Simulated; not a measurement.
# O10Na2V4, r2SCAN: a self-consistent calculation at fixed positions

Program: an electronic-structure code (development build), plane waves with its own PAW datasets. The cell is strained, with displaced atoms. It was generated, and needn't be a real material.

## Input

Lengths are in Å, energies in eV and positions fractional. Keys for the starting density, mixing and convergence are left out.

```yaml
crystal:
  lattice:
    - [11.26679197, -0.02500167, 0.03199648]
    - [-0.00799962, 3.69186981, -0.00354725]
    - [0.01326724, -0.00459695, 4.79709931]
  atoms:
    - { symbol: O, position: [0.25384863, 0.24578174, 0.99364454] }
    - { symbol: O, position: [0.7490314, 0.75473512, 0.00969945] }
    - { symbol: O, position: [0.91948604, 0.26071878, 0.02506731] }
    - { symbol: O, position: [0.577491, 0.24804921, 0.9974922] }
    - { symbol: O, position: [0.42786288, 0.7646082, 0.99572747] }
    - { symbol: O, position: [0.07313636, 0.75311282, 0.98914603] }
    - { symbol: Na, position: [0.74881194, 0.24515491, 0.34867067] }
    - { symbol: Na, position: [0.25085458, 0.73992943, 0.65033221] }
    - { symbol: V, position: [0.0908743, 0.24897335, 0.10807642] }
    - { symbol: V, position: [0.39948266, 0.26003617, 0.11683825] }
    - { symbol: V, position: [0.59576324, 0.74509367, 0.88432441] }
    - { symbol: V, position: [0.8980744, 0.74705257, 0.88476196] }
    - { symbol: O, position: [0.1092399, 0.24227569, 0.46586217] }
    - { symbol: O, position: [0.38868586, 0.2513769, 0.46288874] }
    - { symbol: O, position: [0.61192552, 0.75557048, 0.53988893] }
    - { symbol: O, position: [0.89017879, 0.75732397, 0.53997926] }
kpoints:
  mp_grid: { grid: [2, 5, 4], shift: [0.0, 0.5, 0.0] }
magnetization:
  spin_polarized: false
scf:
  occupations: { method: fermi_dirac }
  lower_state_search: "off"
hamiltonian:
  pseudopotentials: { kind: paw }
  xc: r2scan
basis:
  ecutwfc: 500
```

## Result

- Free energy: -20345.1615 eV per cell, -1271.5726 eV per atom (its zero depends on the PAW datasets)
- Energy extrapolated to zero smearing: -20345.0873 eV per cell
- Valence electrons: 130
- k-points at the start of the run: 22
- Spin: not polarised

Electrons near each atom are the smooth valence density's integral over a sphere (radii in Å: O 0.95, Na 1.40, V 1.40). The spheres may overlap, only waves up to 11 Å⁻¹ are summed, and the values aren't ionic charges.

| Atom | Electrons |
|---|---|
| O 1 | 5.77 |
| O 2 | 5.79 |
| O 3 | 5.75 |
| O 4 | 5.75 |
| O 5 | 5.76 |
| O 6 | 5.75 |
| Na 7 | 8.28 |
| Na 8 | 8.26 |
| V 9 | 13.34 |
| V 10 | 13.81 |
| V 11 | 13.79 |
| V 12 | 13.75 |
| O 13 | 5.61 |
| O 14 | 5.67 |
| O 15 | 5.67 |
| O 16 | 5.67 |

Long-wave Fourier components of the smooth valence density, as the integral over the cell of the density times exp(-iG·r), in electrons:

| h k l | d, Å | Re | Im |
|---|---|---|---|
| 1 0 0 | 11.267 | -0.11 | 0.86 |
| 2 0 0 | 5.633 | 4.79 | 0.96 |
| 0 0 1 | 4.797 | 33.6 | 0.18 |
| 1 0 1 | 4.423 | -4.92 | -0.05 |
| 1 0 -1 | 4.405 | 5.02 | 1.13 |
| 3 0 0 | 3.756 | 1.32 | -0.14 |
| 0 1 0 | 3.692 | -0.04 | -0.01 |
| 2 0 1 | 3.662 | 17.0 | 0.19 |
| 2 0 -1 | 3.642 | 14.4 | 0.70 |
| 1 -1 0 | 3.513 | 20.0 | 0.81 |
| 1 1 0 | 3.504 | -19.6 | 0.14 |
| 2 -1 0 | 3.094 | -0.46 | -0.65 |
| 2 1 0 | 3.082 | 0.41 | -0.79 |
| 3 0 1 | 2.965 | -34.4 | -1.84 |

This state isn't known to be the ground state.
